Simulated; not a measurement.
# Cu2F4, r2SCAN: a self-consistent calculation at fixed positions

Program: an electronic-structure code (development build), plane waves with its own PAW datasets. The cell is a known structure type with other elements put in, at an estimated volume. It was generated, and needn't be a real material.

## Input

Lengths are in Å, energies in eV and positions fractional. Keys for the starting density, mixing and convergence are left out.

```yaml
crystal:
  lattice:
    - [4.70535305, 0.0, 0.0]
    - [0.0, 4.70535305, 0.0]
    - [0.0, 0.0, 3.09307172]
  atoms:
    - { symbol: Cu, position: [0.0, 0.0, 0.0], spin: 1.0 }
    - { symbol: Cu, position: [0.5, 0.5, 0.5], spin: 1.0 }
    - { symbol: F, position: [0.304, 0.304, 0.0] }
    - { symbol: F, position: [0.696, 0.696, 0.0] }
    - { symbol: F, position: [0.804, 0.196, 0.5] }
    - { symbol: F, position: [0.196, 0.804, 0.5] }
kpoints:
  mp_grid: { grid: [4, 4, 6], shift: [0.0, 0.0, 0.5] }
magnetization:
  spin_polarized: true
scf:
  occupations: { method: gaussian, width: 0.0331 }
hamiltonian:
  pseudopotentials: { kind: paw }
  xc: r2scan
basis:
  ecutwfc: 500
```

## Result

- Free energy: -16500.5326 eV per cell, -2750.0888 eV per atom (its zero depends on the PAW datasets)
- Energy extrapolated to zero smearing: -16500.5320 eV per cell
- Valence electrons: 66
- k-points at the start of the run: 18
- Spin: collinear
- Total spin moment of the cell: about 2.0 μB

Electrons near each atom are the smooth valence density's integral over a sphere (radii in Å: Cu 1.40, F 0.96). The spheres may overlap, only waves up to 11 Å⁻¹ are summed, and the values aren't ionic charges. The spin moments are the program's own, from other spheres that don't overlap.

| Atom | Electrons | Spin moment, μB |
|---|---|---|
| Cu 1 | 18.68 | 0.77 |
| Cu 2 | 18.68 | 0.77 |
| F 3 | 6.74 | 0.12 |
| F 4 | 6.74 | 0.12 |
| F 5 | 6.74 | 0.12 |
| F 6 | 6.74 | 0.12 |

Long-wave Fourier components of the smooth valence density, as its integral over the cell times exp(-iG·r), in electrons:

| h k l | d, Å | Re | Im |
|---|---|---|---|
| 1 1 0 | 3.327 | 32.4 | 0.00 |
| 1 -1 0 | 3.327 | 32.4 | 0.00 |
| 0 1 1 | 2.585 | 20.2 | 0.00 |
| 0 1 -1 | 2.585 | 20.2 | 0.00 |
| 1 0 1 | 2.585 | 20.2 | 0.00 |
| 1 0 -1 | 2.585 | 20.2 | 0.00 |
| 0 2 0 | 2.353 | 11.0 | 0.00 |
| 2 0 0 | 2.353 | 11.0 | 0.00 |
| 1 1 1 | 2.265 | -16.1 | 0.00 |
| 1 1 -1 | 2.265 | -16.1 | 0.00 |
| 1 -1 1 | 2.265 | 16.1 | 0.00 |
| 1 -1 -1 | 2.265 | 16.1 | 0.00 |
| 1 2 0 | 2.104 | 9.95 | 0.00 |
| 1 -2 0 | 2.104 | -9.95 | 0.00 |

This state isn't known to be the ground state.
